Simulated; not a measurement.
# O6WBa3, r2SCAN: a self-consistent calculation at fixed positions

Program: an electronic-structure code (development build), plane waves with its own PAW datasets. The system is an isolated atom, molecule or cluster in a periodic box.

## Input

Lengths are in Å, energies in eV and positions fractional. Keys for the starting density, mixing and convergence are left out.

```yaml
crystal:
  lattice:
    - [14.46947, 0.0, 0.0]
    - [0.0, 14.706197, 0.0]
    - [0.0, 0.0, 14.674469]
  atoms:
    - { symbol: O, position: [0.504668166, 0.528220326, 0.43229256] }
    - { symbol: W, position: [0.509208193, 0.457328097, 0.539873998] }
    - { symbol: O, position: [0.513381278, 0.350770729, 0.468786961] }
    - { symbol: O, position: [0.500688311, 0.566746981, 0.61270458] }
    - { symbol: O, position: [0.381944639, 0.447798604, 0.54528842] }
    - { symbol: O, position: [0.517023542, 0.385458319, 0.648470848] }
    - { symbol: O, position: [0.637364594, 0.466352334, 0.534399986] }
    - { symbol: Ba, position: [0.356509506, 0.635821753, 0.500892372] }
    - { symbol: Ba, position: [0.633605544, 0.649229271, 0.492239342] }
    - { symbol: Ba, position: [0.643490494, 0.423407672, 0.351529152] }
kpoints:
  mp_grid: { grid: [1, 1, 1], shift: [0.0, 0.0, 0.0] }
magnetization:
  spin_polarized: false
scf:
  occupations: { method: fermi_dirac, width: 0.0258 }
  lower_state_search: "off"
hamiltonian:
  pseudopotentials: { kind: paw }
  xc: r2scan
basis:
  ecutwfc: 500
```

## Result

- Free energy: -31699.6389 eV per cell, -3169.9639 eV per atom (its zero depends on the PAW datasets)
- Energy extrapolated to zero smearing: -31699.6006 eV per cell
- Valence electrons: 80
- k-points at the start of the run: 1
- Spin: not polarised

Electrons near each atom are the smooth valence density's integral over a sphere (radii in Å: O 0.95, W 1.40, Ba 1.40). The spheres may overlap, only waves up to 11 Å⁻¹ are summed, and the values aren't ionic charges.

| Atom | Electrons |
|---|---|
| O 1 | 5.73 |
| W 2 | 13.85 |
| O 3 | 5.64 |
| O 4 | 5.64 |
| O 5 | 5.66 |
| O 6 | 5.53 |
| O 7 | 5.72 |
| Ba 8 | 7.30 |
| Ba 9 | 7.32 |
| Ba 10 | 7.32 |

Long-wave Fourier components of the smooth valence density, as its integral over the cell times exp(-iG·r), in electrons:

| h k l | d, Å | Re | Im |
|---|---|---|---|
| 0 1 0 | 14.706 | -64.3 | -2.61 |
| 0 0 1 | 14.675 | -68.5 | 4.23 |
| 1 0 0 | 14.470 | -64.1 | 9.40 |
| 0 1 1 | 10.388 | 55.0 | -3.90 |
| 0 1 -1 | 10.388 | 54.6 | 4.11 |
| 1 1 0 | 10.314 | 55.4 | -2.81 |
| 1 -1 0 | 10.314 | 48.8 | -12.6 |
| 1 0 1 | 10.303 | 60.1 | -12.2 |
| 1 0 -1 | 10.303 | 49.7 | -0.02 |
| 1 1 1 | 8.438 | -51.7 | 5.73 |
| 1 1 -1 | 8.438 | -41.3 | -1.59 |
| 1 -1 1 | 8.438 | -46.0 | 15.0 |
| 1 -1 -1 | 8.438 | -39.0 | 0.70 |
| 0 2 0 | 7.353 | 30.4 | 8.50 |

This state isn't known to be the ground state.
